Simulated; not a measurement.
# F6CdIr, PBEsol: a self-consistent calculation at fixed positions

Program: an electronic-structure code (development build), plane waves with its own PAW datasets. The cell is a known structure type with other elements put in, then strained and with its atoms displaced. It was generated, and needn't be a real material.

## Input

Lengths are in Å, energies in eV and positions fractional. Keys for the starting density, mixing and convergence are left out.

```yaml
crystal:
  lattice:
    - [5.180368, 0.000673, 3.9e-05]
    - [-2.589601, 4.486264, -0.00011]
    - [-2.589952, 1.495098, 4.933683]
  atoms:
    - { symbol: F, position: [0.240682, 0.082466, 0.792953] }
    - { symbol: F, position: [0.911677, 0.378522, 0.785673] }
    - { symbol: F, position: [0.622426, 0.755568, 0.786809] }
    - { symbol: F, position: [0.7495, 0.913957, 0.211535] }
    - { symbol: F, position: [0.074956, 0.611968, 0.208721] }
    - { symbol: F, position: [0.374551, 0.248907, 0.217254] }
    - { symbol: Cd, position: [0.498056, 0.49683, 0.505828] }
    - { symbol: Ir, position: [0.998904, 0.001019, 0.005113] }
kpoints:
  mp_grid: { grid: [4, 4, 4], shift: [0.0, 0.0, 0.0] }
magnetization:
  spin_polarized: false
scf:
  occupations: { method: fermi_dirac }
  lower_state_search: "off"
hamiltonian:
  pseudopotentials: { kind: paw }
  xc: pbesol
basis:
  ecutwfc: 420
```

## Result

- Free energy: -24782.5775 eV per cell, -3097.8222 eV per atom (its zero depends on the PAW datasets)
- Energy extrapolated to zero smearing: -24782.4554 eV per cell
- Valence electrons: 79
- k-points at the start of the run: 36
- Spin: not polarised

Electrons near each atom are the smooth valence density's integral over a sphere (radii in Å: F 0.96, Cd 1.40, Ir 1.40). The spheres may overlap, only waves up to 11 Å⁻¹ are summed, and the values aren't ionic charges.

| Atom | Electrons |
|---|---|
| F 1 | 6.72 |
| F 2 | 6.71 |
| F 3 | 6.71 |
| F 4 | 6.72 |
| F 5 | 6.69 |
| F 6 | 6.71 |
| Cd 7 | 18.57 |
| Ir 8 | 16.64 |

Long-wave Fourier components of the smooth valence density, as its integral over the cell times exp(-iG·r), in electrons:

| h k l | d, Å | Re | Im |
|---|---|---|---|
| 0 0 1 | 4.934 | 5.77 | 0.16 |
| 1 0 0 | 4.294 | -1.16 | 0.27 |
| 0 1 0 | 4.294 | -1.74 | -0.55 |
| 1 -1 -1 | 4.293 | -1.63 | 0.20 |
| 1 0 -1 | 3.837 | 30.0 | 1.03 |
| 0 1 1 | 3.837 | 29.4 | -0.14 |
| 1 -1 0 | 3.836 | 29.8 | 0.22 |
| 1 0 1 | 2.855 | 20.8 | -0.53 |
| 0 1 -1 | 2.855 | 20.9 | 0.78 |
| 1 -1 -2 | 2.854 | 19.8 | 0.73 |
| 1 1 0 | 2.591 | 5.46 | 0.00 |
| 2 -1 -1 | 2.590 | 5.57 | 0.16 |
| 1 -2 -1 | 2.590 | 6.85 | 0.48 |
| 1 0 -2 | 2.471 | -4.88 | -0.45 |

This state isn't known to be the ground state.
